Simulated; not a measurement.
# Cl6Rb2Ti, a composed functional: a self-consistent calculation at fixed positions

Program: an electronic-structure code (development build), plane waves with its own PAW datasets. The cell is a known structure type with other elements put in, at an estimated volume. It was generated, and needn't be a real material.

## Input

Lengths are in Å, energies in eV and positions fractional. Keys for the starting density, mixing and convergence are left out.

```yaml
crystal:
  lattice:
    - [0.0, 4.963167, 4.963167]
    - [4.963167, 0.0, 4.963167]
    - [4.963167, 4.963167, 0.0]
  atoms:
    - { symbol: Cl, position: [0.76, 0.24, 0.24] }
    - { symbol: Cl, position: [0.24, 0.76, 0.24] }
    - { symbol: Cl, position: [0.24, 0.76, 0.76] }
    - { symbol: Cl, position: [0.76, 0.24, 0.76] }
    - { symbol: Cl, position: [0.24, 0.24, 0.76] }
    - { symbol: Cl, position: [0.76, 0.76, 0.24] }
    - { symbol: Rb, position: [0.25, 0.25, 0.25] }
    - { symbol: Rb, position: [0.75, 0.75, 0.75] }
    - { symbol: Ti, position: [0.0, 0.0, 0.0] }
kpoints:
  mp_grid: { grid: [3, 3, 3], shift: [0.0, 0.0, 0.0] }
magnetization:
  spin_polarized: false
scf:
  occupations: { method: fermi_dirac }
  lower_state_search: "off"
hamiltonian:
  pseudopotentials: { kind: paw }
  xc: { exchange: { slater: 0.43, rpw86: 0.57 }, correlation: pbesol }
basis:
  ecutwfc: 420
```

## Result

- Free energy: -15380.9722 eV per cell, -1708.9969 eV per atom (its zero depends on the PAW datasets)
- Energy extrapolated to zero smearing: -15380.9721 eV per cell
- Valence electrons: 72
- k-points at the start of the run: 4
- Spin: not polarised

Electrons near each atom are the smooth valence density's integral over a sphere (radii in Å: Cl 1.28, Rb 1.40, Ti 1.40). The spheres may overlap, only waves up to 11 Å⁻¹ are summed, and the values aren't ionic charges.

| Atom | Electrons |
|---|---|
| Cl 1 | 6.18 |
| Cl 2 | 6.18 |
| Cl 3 | 6.18 |
| Cl 4 | 6.18 |
| Cl 5 | 6.18 |
| Cl 6 | 6.18 |
| Rb 7 | 7.42 |
| Rb 8 | 7.42 |
| Ti 9 | 10.95 |

Long-wave Fourier components of the smooth valence density, as its integral over the cell times exp(-iG·r), in electrons:

| h k l | d, Å | Re | Im |
|---|---|---|---|
| 0 0 1 | 5.731 | 12.2 | 0.00 |
| 0 1 0 | 5.731 | 12.2 | 0.00 |
| 1 0 0 | 5.731 | 12.2 | 0.00 |
| 1 1 1 | 5.731 | 12.2 | 0.00 |
| 0 1 1 | 4.963 | 7.64 | 0.00 |
| 1 0 1 | 4.963 | 7.64 | 0.00 |
| 1 1 0 | 4.963 | 7.64 | 0.00 |
| 0 1 -1 | 3.510 | 9.47 | 0.00 |
| 1 0 -1 | 3.510 | 9.47 | 0.00 |
| 1 1 2 | 3.510 | 9.47 | 0.00 |
| 1 -1 0 | 3.510 | 9.47 | 0.00 |
| 1 2 1 | 3.510 | 9.47 | 0.00 |
| 2 1 1 | 3.510 | 9.47 | 0.00 |
| 0 1 2 | 2.993 | 6.64 | 0.00 |

This state isn't known to be the ground state.
